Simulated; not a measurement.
# As6Sn2, PBE: a self-consistent calculation at fixed positions

Program: an electronic-structure code (development build), plane waves with its own PAW datasets. The cell is a known structure type with other elements put in, at an estimated volume, with no exact symmetry. It was generated, and needn't be a real material.

## Input

Lengths are in Å, energies in eV and positions fractional. Keys for the starting density, mixing and convergence are left out.

```yaml
crystal:
  lattice:
    - [3.80128325, 2.05226209, 3.56386764]
    - [-4.00871618, 2.19045654, 3.6982556]
    - [0.01596367, -4.15762029, 3.57933516]
  atoms:
    - { symbol: As, position: [0.772682, 0.255594, 0.76941] }
    - { symbol: As, position: [0.775153, 0.784983, 0.20724] }
    - { symbol: As, position: [0.223173, 0.807302, 0.78318] }
    - { symbol: As, position: [0.247019, 0.758601, 0.176891] }
    - { symbol: As, position: [0.717329, 0.211926, 0.180184] }
    - { symbol: As, position: [0.200837, 0.210708, 0.785935] }
    - { symbol: Sn, position: [0.282179, 0.230686, 0.26865] }
    - { symbol: Sn, position: [0.813989, 0.71163, 0.698345] }
kpoints:
  mp_grid: { grid: [3, 3, 4], shift: [0.0, 0.5, 0.0] }
magnetization:
  spin_polarized: false
scf:
  occupations: { method: fermi_dirac }
  lower_state_search: "off"
hamiltonian:
  pseudopotentials: { kind: paw }
  xc: pbe
basis:
  ecutwfc: 420
```

## Result

- Free energy: -41182.5946 eV per cell, -5147.8243 eV per atom (its zero depends on the PAW datasets)
- Energy extrapolated to zero smearing: -41182.5585 eV per cell
- Valence electrons: 118
- k-points at the start of the run: 19
- Spin: not polarised

Electrons near each atom are the smooth valence density's integral over a sphere (radii in Å: As 1.40, Sn 1.40). The spheres may overlap, only waves up to 11 Å⁻¹ are summed, and the values aren't ionic charges.

| Atom | Electrons |
|---|---|
| As 1 | 14.27 |
| As 2 | 14.02 |
| As 3 | 14.46 |
| As 4 | 14.21 |
| As 5 | 14.39 |
| As 6 | 14.18 |
| Sn 7 | 12.34 |
| Sn 8 | 12.31 |

Long-wave Fourier components of the smooth valence density, as its integral over the cell times exp(-iG·r), in electrons:

| h k l | d, Å | Re | Im |
|---|---|---|---|
| 0 1 0 | 5.821 | 12.8 | -0.66 |
| 1 0 0 | 5.536 | 9.84 | -0.46 |
| 0 0 1 | 5.395 | 16.8 | 1.80 |
| 0 1 1 | 4.211 | 8.32 | -2.90 |
| 1 0 1 | 4.146 | 3.27 | 10.5 |
| 1 1 0 | 4.132 | 4.69 | 0.86 |
| 1 -1 0 | 3.901 | -4.38 | -12.6 |
| 0 1 -1 | 3.744 | -0.05 | 2.22 |
| 1 0 -1 | 3.632 | -3.37 | -14.6 |
| 1 1 1 | 3.612 | 29.1 | 4.21 |
| 1 -1 1 | 3.183 | -4.41 | -0.73 |
| 1 -1 -1 | 3.140 | -15.9 | 2.79 |
| 1 1 -1 | 3.026 | -4.75 | -2.98 |
| 0 2 0 | 2.910 | -68.1 | -2.32 |

This state isn't known to be the ground state.
